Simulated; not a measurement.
# S8Cu4Y4, r2SCAN: a self-consistent calculation at fixed positions

Program: an electronic-structure code (development build), plane waves with its own PAW datasets. The cell is a crystal's, with a point defect. It was generated, and needn't be a real material.

## Input

Lengths are in Å, energies in eV and positions fractional. Keys for the starting density, mixing and convergence are left out.

```yaml
crystal:
  lattice:
    - [13.763014, 0.034129, 0.218671]
    - [0.0101, 4.091846, 0.040233]
    - [0.102253, 0.063573, 6.416225]
  atoms:
    - { symbol: S, position: [0.44225, 0.266752, 0.417479] }
    - { symbol: Cu, position: [0.045142, 0.749316, 0.925836] }
    - { symbol: Cu, position: [0.9459, 0.241487, 0.119719] }
    - { symbol: Cu, position: [0.560211, 0.755467, 0.599421] }
    - { symbol: S, position: [0.454489, 0.322516, 0.781137] }
    - { symbol: S, position: [0.022329, 0.72936, 0.250818] }
    - { symbol: Cu, position: [0.974117, 0.23113, 0.762203] }
    - { symbol: S, position: [0.545784, 0.701274, 0.231571] }
    - { symbol: "Y", position: [0.135616, 0.228084, 0.542162] }
    - { symbol: "Y", position: [0.365201, 0.763469, 0.001108] }
    - { symbol: "Y", position: [0.643949, 0.247602, 0.005704] }
    - { symbol: "Y", position: [0.865744, 0.750902, 0.515333] }
    - { symbol: S, position: [0.309127, 0.297188, 0.237922] }
    - { symbol: S, position: [0.19866, 0.746054, 0.75325] }
    - { symbol: S, position: [0.798258, 0.197142, 0.306013] }
    - { symbol: S, position: [0.6931, 0.768946, 0.750711] }
kpoints:
  mp_grid: { grid: [2, 5, 3], shift: [0.5, 0.5, 0.5] }
magnetization:
  spin_polarized: false
scf:
  occupations: { method: fermi_dirac }
  lower_state_search: "off"
hamiltonian:
  pseudopotentials: { kind: paw }
  xc: r2scan
total_charge: 1
basis:
  ecutwfc: 500
```

## Result

- Free energy: -49234.4555 eV per cell, -3077.1535 eV per atom (its zero depends on the PAW datasets)
- Energy extrapolated to zero smearing: -49234.3575 eV per cell
- Valence electrons: 167
- k-points at the start of the run: 15
- Spin: not polarised

Electrons near each atom are the smooth valence density's integral over a sphere (radii in Å: S 1.32, Cu 1.40, Y 1.40). The spheres may overlap, only waves up to 11 Å⁻¹ are summed, and the values aren't ionic charges.

| Atom | Electrons |
|---|---|
| S 1 | 5.21 |
| Cu 2 | 18.73 |
| Cu 3 | 18.49 |
| Cu 4 | 18.55 |
| S 5 | 5.40 |
| S 6 | 5.51 |
| Cu 7 | 18.58 |
| S 8 | 5.36 |
| Y 9 | 8.76 |
| Y 10 | 8.81 |
| Y 11 | 8.70 |
| Y 12 | 8.83 |
| S 13 | 5.45 |
| S 14 | 5.45 |
| S 15 | 5.45 |
| S 16 | 5.56 |

Long-wave Fourier components of the smooth valence density, as its integral over the cell times exp(-iG·r), in electrons:

| h k l | d, Å | Re | Im |
|---|---|---|---|
| 1 0 0 | 13.758 | 25.8 | 8.56 |
| 2 0 0 | 6.879 | 54.8 | -2.87 |
| 0 0 1 | 6.413 | 12.1 | 19.6 |
| 1 0 1 | 5.884 | 23.4 | -1.71 |
| 1 0 -1 | 5.743 | 19.4 | -9.69 |
| 2 0 1 | 4.767 | 32.3 | 20.6 |
| 2 0 -1 | 4.618 | -7.96 | -7.89 |
| 3 0 0 | 4.586 | 25.4 | 18.0 |
| 0 1 0 | 4.091 | 1.67 | 1.19 |
| 1 1 0 | 3.926 | 9.69 | -20.8 |
| 1 -1 0 | 3.917 | 1.35 | 26.6 |
| 3 0 1 | 3.788 | 46.5 | -5.34 |
| 3 0 -1 | 3.675 | 43.6 | -14.1 |
| 2 1 0 | 3.523 | 23.5 | -1.03 |

This state isn't known to be the ground state.
